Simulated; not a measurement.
# TiInAu2, r2SCAN with spin-orbit coupling: a self-consistent calculation at fixed positions

Program: an electronic-structure code (development build), plane waves with its own PAW datasets. The cell is strained, with displaced atoms. It was generated, and needn't be a real material.

## Input

Lengths are in Å, energies in eV and positions fractional. Keys for the starting density, mixing and convergence are left out.

```yaml
crystal:
  lattice:
    - [0.188669, 3.276133, 3.17971]
    - [3.398111, 0.0394, 3.328979]
    - [3.315571, 3.342862, 0.12194]
  atoms:
    - { symbol: Ti, position: [0.512822, 0.501014, 0.496602] }
    - { symbol: In, position: [0.995405, 0.99745, 0.983081] }
    - { symbol: Au, position: [0.266404, 0.259068, 0.25789] }
    - { symbol: Au, position: [0.791216, 0.725018, 0.73143] }
kpoints:
  mp_grid: { grid: [5, 5, 5], shift: [0.0, 0.5, 0.0] }
magnetization:
  noncollinear: true
  spin_orbit: true
scf:
  occupations: { method: fermi_dirac, width: 0.1243 }
hamiltonian:
  pseudopotentials: { kind: paw_fr }
  xc: r2scan
basis:
  ecutwfc: 500
```

## Result

- Free energy: -34383.9997 eV per cell, -8595.9999 eV per atom (its zero depends on the PAW datasets)
- Energy extrapolated to zero smearing: -34383.9499 eV per cell
- Valence electrons: 63
- k-points at the start of the run: 63
- Spin: spinor wavefunctions, with every site's spin moment under 0.01 μB

Electrons near each atom are the smooth valence density's integral over a sphere (radii in Å: Ti 1.40, In 1.40, Au 1.40). The spheres may overlap, only waves up to 11 Å⁻¹ are summed, and the values aren't ionic charges.

| Atom | Electrons |
|---|---|
| Ti 1 | 10.82 |
| In 2 | 11.70 |
| Au 3 | 18.11 |
| Au 4 | 18.08 |

Long-wave Fourier components of the smooth valence density, as its integral over the cell times exp(-iG·r), in electrons:

| h k l | d, Å | Re | Im |
|---|---|---|---|
| 1 1 1 | 3.884 | 3.54 | 1.65 |
| 0 1 0 | 3.824 | -2.48 | 0.05 |
| 0 0 1 | 3.691 | -1.83 | 0.69 |
| 1 0 0 | 3.592 | 2.55 | 0.53 |
| 1 0 1 | 3.288 | -9.18 | 4.38 |
| 0 1 1 | 3.252 | -8.83 | -0.97 |
| 1 1 0 | 3.185 | -8.98 | 2.93 |
| 1 2 1 | 2.378 | 29.4 | -0.28 |
| 1 1 2 | 2.352 | 29.0 | 0.11 |
| 0 1 -1 | 2.300 | 28.7 | -0.38 |
| 2 1 1 | 2.276 | 27.5 | -4.52 |
| 1 -1 0 | 2.275 | 27.6 | -4.20 |
| 1 0 -1 | 2.186 | 26.2 | -4.35 |
| 1 2 2 | 2.024 | -4.52 | 1.62 |

This state isn't known to be the ground state.
